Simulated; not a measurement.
# Cs2CdCl4, HSE06: a self-consistent calculation at fixed positions

Program: an electronic-structure code (development build), plane waves with its own PAW datasets. The cell is strained, with displaced atoms. It was generated, and needn't be a real material.

## Input

Lengths are in Å, energies in eV and positions fractional. Keys for the starting density, mixing and convergence are left out.

```yaml
crystal:
  lattice:
    - [0.048075, 5.099576, -0.024882]
    - [5.248766, 0.048075, 0.05321]
    - [2.563041, 2.61375, -8.468115]
  atoms:
    - { symbol: Cs, position: [0.324284, 0.388484, 0.285592] }
    - { symbol: Cs, position: [0.633397, 0.58671, 0.727743] }
    - { symbol: Cd, position: [0.953446, 0.983328, 0.005129] }
    - { symbol: Cl, position: [0.137009, 0.170085, 0.672698] }
    - { symbol: Cl, position: [0.820214, 0.874678, 0.300223] }
    - { symbol: Cl, position: [0.485913, 0.012992, 0.00136] }
    - { symbol: Cl, position: [0.000855, 0.462216, 0.006555] }
kpoints:
  mp_grid: { grid: [3, 2, 1], shift: [0, 0, 0] }
magnetization:
  spin_polarized: false
scf:
  occupations: { method: methfessel_paxton, width: 0.0655 }
hamiltonian:
  pseudopotentials: { kind: paw }
  xc: hse06
basis:
  ecutwfc: 420
```

## Result

The hybrid ran on the mesh above. Its free energy and density were then corrected to a 4×4×2 mesh, by adding the change that a PBE run showed between the two meshes.

- Free energy: -23941.8376 eV per cell, -3420.2625 eV per atom (its zero depends on the PAW datasets)
- Valence electrons: 66
- k-points at the start of the run: 4
- Spin: not polarised

Electrons near each atom are the smooth valence density's integral over a sphere (radii in Å: Cs 1.40, Cd 1.40, Cl 1.28). The spheres may overlap, only waves up to 11 Å⁻¹ are summed, and the values aren't ionic charges.

| Atom | Electrons |
|---|---|
| Cs 1 | 6.70 |
| Cs 2 | 6.70 |
| Cd 3 | 18.65 |
| Cl 4 | 6.22 |
| Cl 5 | 6.25 |
| Cl 6 | 6.31 |
| Cl 7 | 6.28 |

Long-wave Fourier components of the smooth valence density, as its integral over the cell times exp(-iG·r), in electrons:

| h k l | d, Å | Re | Im |
|---|---|---|---|
| 0 0 1 | 8.481 | 23.9 | -1.23 |
| 0 1 0 | 5.042 | 14.2 | -1.72 |
| 0 1 1 | 4.984 | 17.6 | -0.85 |
| 1 0 1 | 4.896 | 14.2 | 4.27 |
| 1 0 0 | 4.870 | 15.7 | 4.26 |
| 0 0 2 | 4.240 | 9.60 | -1.99 |
| 0 1 -1 | 3.886 | 12.8 | 3.31 |
| 0 1 2 | 3.808 | 14.5 | -0.91 |
| 1 0 2 | 3.805 | 13.3 | 0.31 |
| 1 0 -1 | 3.768 | 13.1 | 5.53 |
| 1 1 1 | 3.692 | 22.4 | 6.66 |
| 1 -1 0 | 3.623 | 22.3 | 5.99 |
| 1 1 0 | 3.394 | 2.03 | 4.59 |
| 1 1 2 | 3.376 | -0.64 | 3.23 |

This state isn't known to be the ground state.
